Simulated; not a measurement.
# GeMnI6, r2SCAN with spin-orbit coupling: a self-consistent calculation at fixed positions

Program: an electronic-structure code (development build), plane waves with its own PAW datasets. The cell is a known structure type with other elements put in, at an estimated volume. It was generated, and needn't be a real material.

## Input

Lengths are in Å, energies in eV and positions fractional. Keys for the starting density, mixing and convergence are left out.

```yaml
crystal:
  lattice:
    - [3.887221, 6.732854, 0.0]
    - [-3.887221, 6.732854, 0.0]
    - [0.0, -4.488569, 6.771381]
  atoms:
    - { symbol: Ge, position: [0.0, 0.0, 0.0] }
    - { symbol: Mn, position: [0.5, 0.5, 0.5] }
    - { symbol: I, position: [0.421, 0.809, 0.249] }
    - { symbol: I, position: [0.019, 0.421, 0.249] }
    - { symbol: I, position: [0.809, 0.019, 0.249] }
    - { symbol: I, position: [0.579, 0.191, 0.751] }
    - { symbol: I, position: [0.981, 0.579, 0.751] }
    - { symbol: I, position: [0.191, 0.981, 0.751] }
kpoints:
  mp_grid: { grid: [3, 3, 3], shift: [0.0, 0.0, 0.5] }
magnetization:
  noncollinear: true
  spin_orbit: true
scf:
  occupations: { method: fermi_dirac }
hamiltonian:
  pseudopotentials: { kind: paw_fr }
  xc: r2scan
basis:
  ecutwfc: 500
```

## Result

- Free energy: -53294.6156 eV per cell, -6661.8270 eV per atom (its zero depends on the PAW datasets)
- Energy extrapolated to zero smearing: -53294.4207 eV per cell
- Valence electrons: 131
- k-points at the start of the run: 27 (the crystal's symmetry wasn't imposed)
- Spin: spinor wavefunctions, with every site's spin moment under 0.01 μB

Electrons near each atom are the smooth valence density's integral over a sphere (radii in Å: Ge 1.40, Mn 1.40, I 1.40). The spheres may overlap, only waves up to 11 Å⁻¹ are summed, and the values aren't ionic charges.

| Atom | Electrons |
|---|---|
| Ge 1 | 12.45 |
| Mn 2 | 13.48 |
| I 3 | 14.98 |
| I 4 | 14.98 |
| I 5 | 14.98 |
| I 6 | 14.98 |
| I 7 | 14.98 |
| I 8 | 14.98 |

Long-wave Fourier components of the smooth valence density, as its integral over the cell times exp(-iG·r), in electrons:

| h k l | d, Å | Re | Im |
|---|---|---|---|
| 0 0 1 | 6.771 | -0.30 | 0.00 |
| 0 1 0 | 6.391 | 13.2 | 0.00 |
| 1 0 0 | 6.391 | 13.2 | 0.00 |
| 1 1 -1 | 6.391 | 13.2 | 0.00 |
| 0 1 -1 | 5.612 | 15.5 | 0.00 |
| 1 0 -1 | 5.612 | 15.5 | 0.00 |
| 1 1 0 | 5.612 | 15.5 | 0.00 |
| 0 1 1 | 4.054 | 31.1 | 0.00 |
| 1 0 1 | 4.054 | 31.1 | 0.00 |
| 1 1 -2 | 4.054 | 31.1 | 0.00 |
| 1 -1 0 | 3.887 | -10.0 | 0.00 |
| 1 2 -1 | 3.887 | -10.0 | 0.00 |
| 2 1 -1 | 3.887 | -10.0 | 0.00 |
| 0 1 -2 | 3.479 | -11.8 | 0.00 |

A later search on this cell and these settings reached a state 604 meV per atom lower, so the state above isn't the ground state.
